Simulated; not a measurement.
# Sb2Ag2Nd4, LDA: a self-consistent calculation at fixed positions

Program: an electronic-structure code (development build), plane waves with its own PAW datasets. The cell is a known structure type with other elements put in, at an estimated volume. It was generated, and needn't be a real material.

## Input

Lengths are in Å, energies in eV and positions fractional. Keys for the starting density, mixing and convergence are left out.

```yaml
crystal:
  lattice:
    - [4.955348, 3.932369, 0.0]
    - [4.955348, -3.932369, 0.0]
    - [0.0, 0.0, -5.940787]
  atoms:
    - { symbol: Sb, position: [0.2302, 0.7698, 0.75] }
    - { symbol: Sb, position: [0.7698, 0.2302, 0.25] }
    - { symbol: Ag, position: [0.496, 0.496, 0.0] }
    - { symbol: Ag, position: [0.504, 0.504, 0.5] }
    - { symbol: Nd, position: [0.678, 0.976, 0.737] }
    - { symbol: Nd, position: [0.322, 0.024, 0.237] }
    - { symbol: Nd, position: [0.976, 0.678, 0.263] }
    - { symbol: Nd, position: [0.024, 0.322, 0.763] }
kpoints:
  mp_grid: { grid: [3, 3, 3], shift: [0.5, 0.5, 0.0] }
magnetization:
  spin_polarized: false
scf:
  occupations: { method: cold, width: 0.0219 }
  lower_state_search: "off"
hamiltonian:
  pseudopotentials: { kind: paw }
  xc: lda
basis:
  ecutwfc: 420
```

## Result

- Free energy: -56159.1822 eV per cell, -7019.8978 eV per atom (its zero depends on the PAW datasets)
- Energy extrapolated to zero smearing: -56159.1805 eV per cell
- Valence electrons: 124
- k-points at the start of the run: 8
- Spin: not polarised

Electrons near each atom are the smooth valence density's integral over a sphere (radii in Å: Sb 1.40, Ag 1.40, Nd 1.40). The spheres may overlap, only waves up to 11 Å⁻¹ are summed, and the values aren't ionic charges.

| Atom | Electrons |
|---|---|
| Sb 1 | 13.27 |
| Sb 2 | 13.27 |
| Ag 3 | 18.18 |
| Ag 4 | 18.18 |
| Nd 5 | 11.51 |
| Nd 6 | 11.51 |
| Nd 7 | 11.51 |
| Nd 8 | 11.51 |

Long-wave Fourier components of the smooth valence density, as its integral over the cell times exp(-iG·r), in electrons:

| h k l | d, Å | Re | Im |
|---|---|---|---|
| 0 1 0 | 6.161 | -18.5 | 0.00 |
| 1 0 0 | 6.161 | -18.5 | 0.00 |
| 1 1 0 | 4.955 | 33.3 | 0.00 |
| 0 1 1 | 4.276 | -8.60 | -2.39 |
| 0 1 -1 | 4.276 | 8.60 | -2.39 |
| 1 0 1 | 4.276 | 8.60 | -2.39 |
| 1 0 -1 | 4.276 | -8.60 | -2.39 |
| 1 -1 0 | 3.932 | -1.42 | 0.00 |
| 1 1 1 | 3.805 | 0.00 | -0.83 |
| 1 1 -1 | 3.805 | 0.00 | -0.83 |
| 1 -1 1 | 3.279 | -22.7 | 0.00 |
| 1 -1 -1 | 3.279 | 22.7 | 0.00 |
| 0 2 0 | 3.080 | 12.6 | 0.00 |
| 2 0 0 | 3.080 | 12.6 | 0.00 |

This state isn't known to be the ground state.
